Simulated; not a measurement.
# Bi2Lu2F12, a composed functional: a self-consistent calculation at fixed positions

Program: an electronic-structure code (development build), plane waves with its own PAW datasets. The cell is a known structure type with other elements put in, then strained and with its atoms displaced. It was generated, and needn't be a real material.

## Input

Lengths are in Å, energies in eV and positions fractional. Keys for the starting density, mixing and convergence are left out.

```yaml
crystal:
  lattice:
    - [4.905529, -0.061008, -0.051753]
    - [-0.061008, 4.841279, 0.123732]
    - [-0.099304, 0.23742, 9.663706]
  atoms:
    - { symbol: Bi, position: [0.989185, 0.988383, 0.253773] }
    - { symbol: Bi, position: [0.999594, 0.004008, 0.753782] }
    - { symbol: Lu, position: [0.486183, 0.495096, 0.99156] }
    - { symbol: Lu, position: [0.507876, 0.499638, 0.501877] }
    - { symbol: F, position: [0.281993, 0.709625, 0.245114] }
    - { symbol: F, position: [0.708688, 0.725693, 0.757826] }
    - { symbol: F, position: [0.707123, 0.294922, 0.251929] }
    - { symbol: F, position: [0.298642, 0.284634, 0.750467] }
    - { symbol: F, position: [0.280175, 0.126379, 0.11705] }
    - { symbol: F, position: [0.138774, 0.731459, 0.88961] }
    - { symbol: F, position: [0.725072, 0.879064, 0.110336] }
    - { symbol: F, position: [0.862344, 0.290079, 0.892676] }
    - { symbol: F, position: [0.729537, 0.136785, 0.608853] }
    - { symbol: F, position: [0.866802, 0.717702, 0.388334] }
    - { symbol: F, position: [0.273058, 0.85941, 0.612244] }
    - { symbol: F, position: [0.134091, 0.283671, 0.390754] }
kpoints:
  mp_grid: { grid: [4, 4, 2], shift: [0.0, 0.5, 0.5] }
magnetization:
  spin_polarized: false
scf:
  occupations: { method: fermi_dirac, width: 0.037 }
  lower_state_search: "off"
hamiltonian:
  pseudopotentials: { kind: paw }
  xc: { exchange: b88, correlation: lyp }
basis:
  ecutwfc: 420
```

## Result

- Free energy: -64097.2810 eV per cell, -4006.0801 eV per atom (its zero depends on the PAW datasets)
- Energy extrapolated to zero smearing: -64097.2810 eV per cell
- Valence electrons: 164
- k-points at the start of the run: 16
- Spin: not polarised

Electrons near each atom are the smooth valence density's integral over a sphere (radii in Å: Bi 1.40, Lu 1.40, F 0.96). The spheres may overlap, only waves up to 11 Å⁻¹ are summed, and the values aren't ionic charges.

| Atom | Electrons |
|---|---|
| Bi 1 | 13.60 |
| Bi 2 | 13.59 |
| Lu 3 | 22.48 |
| Lu 4 | 22.49 |
| F 5 | 6.77 |
| F 6 | 6.81 |
| F 7 | 6.75 |
| F 8 | 6.78 |
| F 9 | 6.77 |
| F 10 | 6.82 |
| F 11 | 6.78 |
| F 12 | 6.74 |
| F 13 | 6.79 |
| F 14 | 6.83 |
| F 15 | 6.74 |
| F 16 | 6.74 |

Long-wave Fourier components of the smooth valence density, as its integral over the cell times exp(-iG·r), in electrons:

| h k l | d, Å | Re | Im |
|---|---|---|---|
| 0 0 1 | 9.653 | 0.37 | 1.14 |
| 1 0 0 | 4.904 | -12.8 | -0.07 |
| 0 1 0 | 4.836 | -12.6 | -0.07 |
| 0 0 2 | 4.827 | 2.27 | 3.04 |
| 0 1 1 | 4.412 | 1.23 | -0.68 |
| 1 0 -1 | 4.407 | -1.14 | -0.70 |
| 1 0 1 | 4.337 | 0.10 | -4.22 |
| 0 1 -1 | 4.240 | 0.24 | 0.77 |
| 0 1 2 | 3.504 | -48.0 | -22.5 |
| 1 -1 0 | 3.486 | 49.7 | -0.50 |
| 1 0 -2 | 3.474 | -45.0 | -18.6 |
| 1 0 2 | 3.406 | -46.3 | 17.4 |
| 1 1 0 | 3.402 | 50.8 | 2.94 |
| 0 1 -2 | 3.334 | -46.0 | 19.5 |

This state isn't known to be the ground state.
